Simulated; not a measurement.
# HgSc, a composed functional: a self-consistent calculation at fixed positions

Program: an electronic-structure code (development build), plane waves with its own PAW datasets. The cell is a known structure type with other elements put in, at an estimated volume. It was generated, and needn't be a real material.

## Input

Lengths are in Å, energies in eV and positions fractional. Keys for the starting density, mixing and convergence are left out.

```yaml
crystal:
  lattice:
    - [3.542883, 0.0, 0.0]
    - [0.0, 3.542883, 0.0]
    - [0.0, 0.0, 3.542883]
  atoms:
    - { symbol: Hg, position: [0.0, 0.0, 0.0] }
    - { symbol: Sc, position: [0.5, 0.5, 0.5] }
kpoints:
  mp_grid: { grid: [3, 3, 3], shift: [0, 0, 0] }
magnetization:
  spin_polarized: false
scf:
  occupations: { method: fermi_dirac }
hamiltonian:
  pseudopotentials: { kind: paw }
  xc: { preset: r2scan0, exx: 0.132 }
basis:
  ecutwfc: 500
```

## Result

The hybrid ran on the mesh above. Its free energy and density were then corrected to a 5×5×5 mesh, by adding the change that an r2SCAN run showed between the two meshes.

- Free energy: -15967.4996 eV per cell, -7983.7498 eV per atom (its zero depends on the PAW datasets)
- Valence electrons: 31
- k-points at the start of the run: 4
- Spin: not polarised

Electrons near each atom are the smooth valence density's integral over a sphere (radii in Å: Hg 1.40, Sc 1.40). The spheres may overlap, only waves up to 11 Å⁻¹ are summed, and the values aren't ionic charges.

| Atom | Electrons |
|---|---|
| Hg 1 | 18.71 |
| Sc 2 | 9.33 |

Long-wave Fourier components of the smooth valence density, as its integral over the cell times exp(-iG·r), in electrons:

| h k l | d, Å | Re | Im |
|---|---|---|---|
| 0 0 1 | 3.543 | 7.09 | 0.00 |
| 0 1 0 | 3.543 | 7.09 | 0.00 |
| 1 0 0 | 3.543 | 7.09 | 0.00 |
| 0 1 1 | 2.505 | 15.7 | 0.00 |
| 0 1 -1 | 2.505 | 15.7 | 0.00 |
| 1 0 1 | 2.505 | 15.7 | 0.00 |
| 1 0 -1 | 2.505 | 15.7 | 0.00 |
| 1 1 0 | 2.505 | 15.7 | 0.00 |
| 1 -1 0 | 2.505 | 15.7 | 0.00 |
| 1 1 1 | 2.046 | 3.72 | 0.00 |
| 1 1 -1 | 2.046 | 3.72 | 0.00 |
| 1 -1 1 | 2.046 | 3.72 | 0.00 |
| 1 -1 -1 | 2.046 | 3.72 | 0.00 |
| 0 0 2 | 1.771 | 9.64 | 0.00 |

This state isn't known to be the ground state.
